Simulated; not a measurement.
# Ca4Y4O8, PBE: a self-consistent calculation at fixed positions

Program: an electronic-structure code (development build), plane waves with its own PAW datasets. The cell is a known structure type with other elements put in, at an estimated volume. It was generated, and needn't be a real material.

## Input

Lengths are in Å, energies in eV and positions fractional. Keys for the starting density, mixing and convergence are left out.

```yaml
crystal:
  lattice:
    - [6.715764, 0.0, 0.0]
    - [0.0, 6.787092, 0.0]
    - [-3.282922, 0.0, 5.971609]
  atoms:
    - { symbol: Ca, position: [0.25, 0.625, 0.0] }
    - { symbol: Ca, position: [0.75, 0.125, 0.5] }
    - { symbol: Ca, position: [0.75, 0.375, 0.0] }
    - { symbol: Ca, position: [0.25, 0.875, 0.5] }
    - { symbol: "Y", position: [0.25, 0.125, 0.0] }
    - { symbol: "Y", position: [0.75, 0.625, 0.5] }
    - { symbol: "Y", position: [0.75, 0.875, 0.0] }
    - { symbol: "Y", position: [0.25, 0.375, 0.5] }
    - { symbol: O, position: [0.0, 0.15, 0.2] }
    - { symbol: O, position: [0.0, 0.65, 0.3] }
    - { symbol: O, position: [0.0, 0.85, 0.8] }
    - { symbol: O, position: [0.0, 0.35, 0.7] }
    - { symbol: O, position: [0.45, 0.1, 0.75] }
    - { symbol: O, position: [0.55, 0.6, 0.75] }
    - { symbol: O, position: [0.55, 0.9, 0.25] }
    - { symbol: O, position: [0.45, 0.4, 0.25] }
kpoints:
  mp_grid: { grid: [3, 3, 3], shift: [0.0, 0.0, 0.5] }
magnetization:
  spin_polarized: false
scf:
  occupations: { method: fermi_dirac }
  lower_state_search: "off"
hamiltonian:
  pseudopotentials: { kind: paw }
  xc: pbe
basis:
  ecutwfc: 420
```

## Result

- Free energy: -27223.2069 eV per cell, -1701.4504 eV per atom (its zero depends on the PAW datasets)
- Energy extrapolated to zero smearing: -27223.0779 eV per cell
- Valence electrons: 132
- k-points at the start of the run: 10
- Spin: not polarised

Electrons near each atom are the smooth valence density's integral over a sphere (radii in Å: Ca 1.40, Y 1.40, O 0.95). The spheres may overlap, only waves up to 11 Å⁻¹ are summed, and the values aren't ionic charges.

| Atom | Electrons |
|---|---|
| Ca 1 | 8.68 |
| Ca 2 | 8.68 |
| Ca 3 | 8.68 |
| Ca 4 | 8.68 |
| Y 5 | 8.82 |
| Y 6 | 8.82 |
| Y 7 | 8.82 |
| Y 8 | 8.82 |
| O 9 | 5.61 |
| O 10 | 5.61 |
| O 11 | 5.61 |
| O 12 | 5.61 |
| O 13 | 5.60 |
| O 14 | 5.60 |
| O 15 | 5.60 |
| O 16 | 5.60 |

Long-wave Fourier components of the smooth valence density, as its integral over the cell times exp(-iG·r), in electrons:

| h k l | d, Å | Re | Im |
|---|---|---|---|
| 1 0 0 | 5.885 | 1.12 | 0.00 |
| 0 1 1 | 4.483 | 4.18 | 0.00 |
| 0 1 -1 | 4.483 | 4.18 | 0.00 |
| 1 1 0 | 4.446 | -4.16 | 0.00 |
| 1 -1 0 | 4.446 | 4.16 | 0.00 |
| 1 1 -1 | 4.419 | -1.46 | 0.00 |
| 1 -1 -1 | 4.419 | -1.46 | 0.00 |
| 1 0 -2 | 3.406 | 2.77 | 0.00 |
| 1 1 1 | 3.071 | 8.04 | 0.00 |
| 1 -1 1 | 3.071 | 8.04 | 0.00 |
| 1 1 -2 | 3.044 | 13.2 | 0.00 |
| 1 -1 -2 | 3.044 | -13.2 | 0.00 |
| 2 1 -1 | 3.010 | 13.2 | 0.00 |
| 2 -1 -1 | 3.010 | 13.2 | 0.00 |

This state isn't known to be the ground state.
